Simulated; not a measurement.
# Co9Gd2, PBE: a self-consistent calculation at fixed positions

Program: an electronic-structure code (development build), plane waves with its own PAW datasets. The cell is a crystal's, with a point defect. It was generated, and needn't be a real material.

## Input

Lengths are in Å, energies in eV and positions fractional. Keys for the starting density, mixing and convergence are left out.

```yaml
crystal:
  lattice:
    - [5.078612, -0.005579, 0.024745]
    - [-2.544138, 4.436877, 0.121618]
    - [0.039117, 0.244585, 8.094228]
  atoms:
    - { symbol: Co, position: [0.31661, 0.653237, 0.001075] }
    - { symbol: Co, position: [0.317246, 0.652675, 0.511281] }
    - { symbol: Co, position: [0.675528, 0.352844, 0.99979] }
    - { symbol: Co, position: [0.661903, 0.339345, 0.497391] }
    - { symbol: Co, position: [0.493232, 0.996435, 0.24462] }
    - { symbol: Co, position: [0.515275, 0.009684, 0.75214] }
    - { symbol: Co, position: [0.492179, 0.496677, 0.257802] }
    - { symbol: Co, position: [0.01891, 0.524939, 0.246019] }
    - { symbol: Co, position: [0.997671, 0.4865, 0.743399] }
    - { symbol: Gd, position: [0.993202, 0.992388, 0.997417] }
    - { symbol: Gd, position: [0.006696, 0.997612, 0.519538] }
kpoints:
  mp_grid: { grid: [4, 4, 3], shift: [0.5, 0.0, 0.5] }
magnetization:
  spin_polarized: false
scf:
  occupations: { method: fermi_dirac }
  lower_state_search: "off"
hamiltonian:
  pseudopotentials: { kind: paw }
  xc: pbe
basis:
  ecutwfc: 420
```

## Result

- Free energy: -64782.1711 eV per cell, -5889.2883 eV per atom (its zero depends on the PAW datasets)
- Energy extrapolated to zero smearing: -64780.9515 eV per cell
- Valence electrons: 189
- k-points at the start of the run: 24
- Spin: not polarised

Electrons near each atom are the smooth valence density's integral over a sphere (radii in Å: Co 1.39, Gd 1.40). The spheres may overlap, only waves up to 11 Å⁻¹ are summed, and the values aren't ionic charges.

| Atom | Electrons |
|---|---|
| Co 1 | 16.61 |
| Co 2 | 16.58 |
| Co 3 | 16.55 |
| Co 4 | 16.58 |
| Co 5 | 16.61 |
| Co 6 | 16.53 |
| Co 7 | 16.70 |
| Co 8 | 16.70 |
| Co 9 | 16.62 |
| Gd 10 | 15.85 |
| Gd 11 | 15.84 |

Long-wave Fourier components of the smooth valence density, as its integral over the cell times exp(-iG·r), in electrons:

| h k l | d, Å | Re | Im |
|---|---|---|---|
| 0 0 1 | 8.083 | -0.13 | -13.1 |
| 0 1 0 | 4.428 | -20.7 | 0.96 |
| 1 -1 0 | 4.410 | -44.7 | -0.92 |
| 1 0 0 | 4.401 | -13.8 | -2.66 |
| 0 0 2 | 4.041 | 11.3 | -5.54 |
| 0 1 1 | 3.986 | 4.07 | 16.6 |
| 1 0 1 | 3.929 | -2.50 | 17.3 |
| 1 -1 -1 | 3.907 | 1.65 | 13.2 |
| 1 -1 1 | 3.837 | -3.90 | -12.0 |
| 1 0 -1 | 3.804 | 4.41 | -13.9 |
| 0 1 -1 | 3.788 | -2.60 | -13.8 |
| 0 1 2 | 3.079 | 6.83 | -1.10 |
| 1 0 2 | 3.035 | 8.61 | -3.73 |
| 1 -1 -2 | 3.012 | 32.5 | -4.75 |

This state isn't known to be the ground state.
